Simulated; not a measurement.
# Sb2Gd2, PBE: a self-consistent calculation at fixed positions

Program: an electronic-structure code (development build), plane waves with its own PAW datasets. The cell is a crystal's, with a point defect. It was generated, and needn't be a real material.

## Input

Lengths are in Å, energies in eV and positions fractional. Keys for the starting density, mixing and convergence are left out.

```yaml
crystal:
  lattice:
    - [-3.197264, -0.053405, 3.138376]
    - [3.292529, -0.021594, 3.233641]
    - [0.031811, 6.21762, -0.074999]
  atoms:
    - { symbol: Sb, position: [0.004917, 0.995593, 0.987864] }
    - { symbol: Gd, position: [0.494251, 0.519891, 0.512984] }
    - { symbol: Sb, position: [0.012855, 0.010537, 0.498208] }
    - { symbol: Gd, position: [0.469387, 0.486514, 0.99225] }
kpoints:
  mp_grid: { grid: [4, 4, 3], shift: [0.0, 0.0, 0.0] }
magnetization:
  spin_polarized: false
scf:
  occupations: { method: fermi_dirac }
  lower_state_search: "off"
hamiltonian:
  pseudopotentials: { kind: paw }
  xc: pbe
basis:
  ecutwfc: 420
```

## Result

- Free energy: -31621.1298 eV per cell, -7905.2825 eV per atom (its zero depends on the PAW datasets)
- Energy extrapolated to zero smearing: -31620.2963 eV per cell
- Valence electrons: 66
- k-points at the start of the run: 26
- Spin: not polarised

Electrons near each atom are the smooth valence density's integral over a sphere (radii in Å: Sb 1.40, Gd 1.40). The spheres may overlap, only waves up to 11 Å⁻¹ are summed, and the values aren't ionic charges.

| Atom | Electrons |
|---|---|
| Sb 1 | 13.13 |
| Gd 2 | 15.91 |
| Sb 3 | 13.13 |
| Gd 4 | 15.91 |

Long-wave Fourier components of the smooth valence density, as the integral over the cell of the density times exp(-iG·r), in electrons:

| h k l | d, Å | Re | Im |
|---|---|---|---|
| 0 0 1 | 6.216 | 0.00 | 2.87 |
| 0 1 0 | 4.614 | -4.11 | 0.10 |
| 1 0 0 | 4.478 | -3.98 | -4.42 |
| 0 1 -1 | 3.723 | 0.02 | -0.64 |
| 0 1 1 | 3.687 | -0.19 | -2.53 |
| 1 0 -1 | 3.676 | 0.02 | -0.43 |
| 1 0 1 | 3.593 | 0.36 | -2.29 |
| 1 -1 0 | 3.244 | 41.0 | 2.32 |
| 1 1 0 | 3.184 | 40.0 | 0.66 |
| 0 0 2 | 3.108 | 39.9 | 0.93 |
| 1 -1 -1 | 2.888 | 0.21 | -2.82 |
| 1 -1 1 | 2.863 | -0.09 | 1.00 |
| 1 1 -1 | 2.862 | -0.18 | 2.96 |
| 1 1 1 | 2.807 | -0.33 | 6.62 |

This state isn't known to be the ground state. Spin polarisation was switched off, and a magnetic state may lie much lower.
